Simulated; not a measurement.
# Y, PBE: a self-consistent calculation at fixed positions

Program: an electronic-structure code (development build), plane waves with its own PAW datasets. The system is an isolated atom, molecule or cluster in a periodic box.

## Input

Lengths are in Å, energies in eV and positions fractional. Keys for the starting density, mixing and convergence are left out.

```yaml
crystal:
  lattice:
    - [7.943836, 0.0, 0.0]
    - [0.0, 7.943836, 0.0]
    - [0.0, 0.0, 7.943836]
  atoms:
    - { symbol: "Y", position: [0.5, 0.5, 0.5], spin: 1.0 }
kpoints:
  mp_grid: { grid: [1, 1, 1], shift: [0.0, 0.0, 0.0] }
magnetization:
  spin_polarized: true
scf:
  occupations: { method: fermi_dirac }
hamiltonian:
  pseudopotentials: { kind: paw }
  xc: pbe
basis:
  ecutwfc: 420
```

## Result

- Free energy: -3844.7848 eV per cell, -3844.7848 eV per atom (its zero depends on the PAW datasets)
- Energy extrapolated to zero smearing: -3844.7396 eV per cell
- Valence electrons: 11
- k-points at the start of the run: 1 (the crystal's symmetry wasn't imposed)
- Spin: collinear
- Total spin moment of the cell: about 1.0 μB

Electrons near each atom are the smooth valence density's integral over a sphere (radii in Å: Y 1.40). The spheres may overlap, only waves up to 11 Å⁻¹ are summed, and the values aren't ionic charges. The spin moments are the program's own, from other spheres that don't overlap.

| Atom | Electrons | Spin moment, μB |
|---|---|---|
| Y 1 | 8.69 | 0.96 |

Long-wave Fourier components of the smooth valence density, as its integral over the cell times exp(-iG·r), in electrons:

| h k l | d, Å | Re | Im |
|---|---|---|---|
| 0 0 1 | 7.944 | -9.40 | 0.00 |
| 0 1 0 | 7.944 | -9.42 | 0.00 |
| 1 0 0 | 7.944 | -9.40 | 0.00 |
| 0 1 1 | 5.617 | 8.28 | 0.00 |
| 0 1 -1 | 5.617 | 8.28 | 0.00 |
| 1 0 1 | 5.617 | 8.23 | 0.00 |
| 1 0 -1 | 5.617 | 8.23 | 0.00 |
| 1 1 0 | 5.617 | 8.28 | 0.00 |
| 1 -1 0 | 5.617 | 8.28 | 0.00 |
| 1 1 1 | 4.586 | -7.38 | 0.00 |
| 1 1 -1 | 4.586 | -7.38 | 0.00 |
| 1 -1 1 | 4.586 | -7.38 | 0.00 |
| 1 -1 -1 | 4.586 | -7.38 | 0.00 |
| 0 0 2 | 3.972 | 6.79 | 0.00 |

This state isn't known to be the ground state.
